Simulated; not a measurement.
# K4P4Na2In2, PBE: a self-consistent calculation at fixed positions

Program: an electronic-structure code (development build), plane waves with its own PAW datasets. The cell is a slab in vacuum. It was generated, and needn't be a real material.

## Input

Lengths are in Å, energies in eV and positions fractional. Keys for the starting density, mixing and convergence are left out.

```yaml
crystal:
  lattice:
    - [6.608154, 0.0, 0.0]
    - [-3.39924, -8.377744, 0.0]
    - [0.0, 0.0, 20.52557187]
  atoms:
    - { symbol: K, position: [0.748914, 0.57, 0.39301171] }
    - { symbol: K, position: [0.152275, 0.32588, 0.36879401] }
    - { symbol: K, position: [0.590692, 0.161704, 0.49998998] }
    - { symbol: K, position: [0.208243, 0.397257, 0.56200397] }
    - { symbol: P, position: [0.47017, 0.859822, 0.63120599] }
    - { symbol: P, position: [0.337432, 0.679382, 0.45032229] }
    - { symbol: P, position: [0.803532, 0.555856, 0.55991742] }
    - { symbol: P, position: [0.050756, 0.020335, 0.50569526] }
    - { symbol: Na, position: [0.22329, 0.978987, 0.39212673] }
    - { symbol: Na, position: [0.71729, 0.960802, 0.39256221] }
    - { symbol: In, position: [0.670451, 0.782149, 0.53486216] }
    - { symbol: In, position: [0.154202, 0.778696, 0.53750441] }
kpoints:
  mp_grid: { grid: [3, 2, 1], shift: [0.5, 0.0, 0.0] }
magnetization:
  spin_polarized: false
scf:
  occupations: { method: fermi_dirac }
hamiltonian:
  pseudopotentials: { kind: paw }
  xc: pbe
basis:
  ecutwfc: 420
efield:
  axis: 3
  dipole_correction: true
```

## Result

- Free energy: -23341.8906 eV per cell, -1945.1575 eV per atom (its zero depends on the PAW datasets)
- Energy extrapolated to zero smearing: -23341.7313 eV per cell
- Valence electrons: 100
- k-points at the start of the run: 4
- Spin: not polarised

Electrons near each atom are the smooth valence density's integral over a sphere (radii in Å: K 1.40, P 1.39, Na 1.40, In 1.40). The spheres may overlap, only waves up to 11 Å⁻¹ are summed, and the values aren't ionic charges.

| Atom | Electrons |
|---|---|
| K 1 | 7.82 |
| K 2 | 7.82 |
| K 3 | 7.83 |
| K 4 | 7.81 |
| P 5 | 4.09 |
| P 6 | 4.37 |
| P 7 | 4.35 |
| P 8 | 4.35 |
| Na 9 | 8.31 |
| Na 10 | 8.27 |
| In 11 | 11.52 |
| In 12 | 11.59 |

Long-wave Fourier components of the smooth valence density, as its integral over the cell times exp(-iG·r), in electrons:

| h k l | d, Å | Re | Im |
|---|---|---|---|
| 0 0 1 | 20.526 | -86.2 | -9.76 |
| 0 0 2 | 10.263 | 52.9 | 11.3 |
| 0 1 0 | 8.378 | 9.20 | 19.8 |
| 0 1 1 | 7.756 | -14.4 | -22.0 |
| 0 1 -1 | 7.756 | -1.63 | -15.3 |
| 0 0 3 | 6.842 | -17.3 | -1.83 |
| 0 1 2 | 6.490 | 14.3 | 22.1 |
| 0 1 -2 | 6.490 | -3.80 | 8.90 |
| 1 -1 0 | 6.171 | 2.53 | 4.05 |
| 1 0 0 | 6.123 | -0.44 | -2.92 |
| 1 -1 1 | 5.910 | -2.53 | -7.32 |
| 1 -1 -1 | 5.910 | -0.66 | 2.87 |
| 1 0 1 | 5.868 | 1.45 | -1.46 |
| 1 0 -1 | 5.868 | -0.34 | 5.22 |

This state isn't known to be the ground state.
